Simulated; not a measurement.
# BrO2, PBE: a self-consistent calculation at fixed positions

Program: an electronic-structure code (development build), plane waves with its own PAW datasets. The cell is a known structure type with other elements put in, then strained and with its atoms displaced. It was generated, and needn't be a real material.

## Input

Lengths are in Å, energies in eV and positions fractional. Keys for the starting density, mixing and convergence are left out.

```yaml
crystal:
  lattice:
    - [0.016861, 2.709439, 2.724781]
    - [2.798032, -0.030129, 2.771771]
    - [2.74999, 2.708387, 0.017913]
  atoms:
    - { symbol: Br, position: [0.991814, 0.947044, 0.034928] }
    - { symbol: O, position: [0.221782, 0.313766, 0.2059] }
    - { symbol: O, position: [0.719084, 0.778963, 0.760926] }
kpoints:
  mp_grid: { grid: [6, 6, 6], shift: [0.0, 0.5, 0.0] }
magnetization:
  spin_polarized: false
scf:
  occupations: { method: fermi_dirac }
  lower_state_search: "off"
hamiltonian:
  pseudopotentials: { kind: paw }
  xc: pbe
basis:
  ecutwfc: 420
```

## Result

- Free energy: -3909.8720 eV per cell, -1303.2907 eV per atom (its zero depends on the PAW datasets)
- Energy extrapolated to zero smearing: -3909.8436 eV per cell
- Valence electrons: 19
- k-points at the start of the run: 108
- Spin: not polarised

Electrons near each atom are the smooth valence density's integral over a sphere (radii in Å: Br 1.40, O 0.95). The spheres may overlap, only waves up to 11 Å⁻¹ are summed, and the values aren't ionic charges.

| Atom | Electrons |
|---|---|
| Br 1 | 5.74 |
| O 2 | 5.38 |
| O 3 | 5.35 |

Long-wave Fourier components of the smooth valence density, as its integral over the cell times exp(-iG·r), in electrons:

| h k l | d, Å | Re | Im |
|---|---|---|---|
| 0 1 0 | 3.215 | 1.80 | 1.13 |
| 1 1 1 | 3.168 | 2.31 | 0.44 |
| 1 0 0 | 3.143 | 2.72 | 0.15 |
| 0 0 1 | 3.142 | 4.24 | -0.39 |
| 0 1 1 | 2.765 | -5.89 | 1.78 |
| 1 1 0 | 2.739 | -6.08 | 1.65 |
| 1 0 1 | 2.724 | -5.60 | -2.64 |
| 1 2 1 | 1.969 | 6.15 | -1.32 |
| 1 -1 0 | 1.951 | 5.68 | 2.42 |
| 0 1 -1 | 1.941 | 5.50 | -1.75 |
| 1 1 2 | 1.930 | 5.95 | 0.50 |
| 1 0 -1 | 1.923 | 5.94 | 0.61 |
| 2 1 1 | 1.921 | 5.99 | 1.13 |
| 0 2 1 | 1.681 | 0.42 | 0.09 |

This state isn't known to be the ground state.
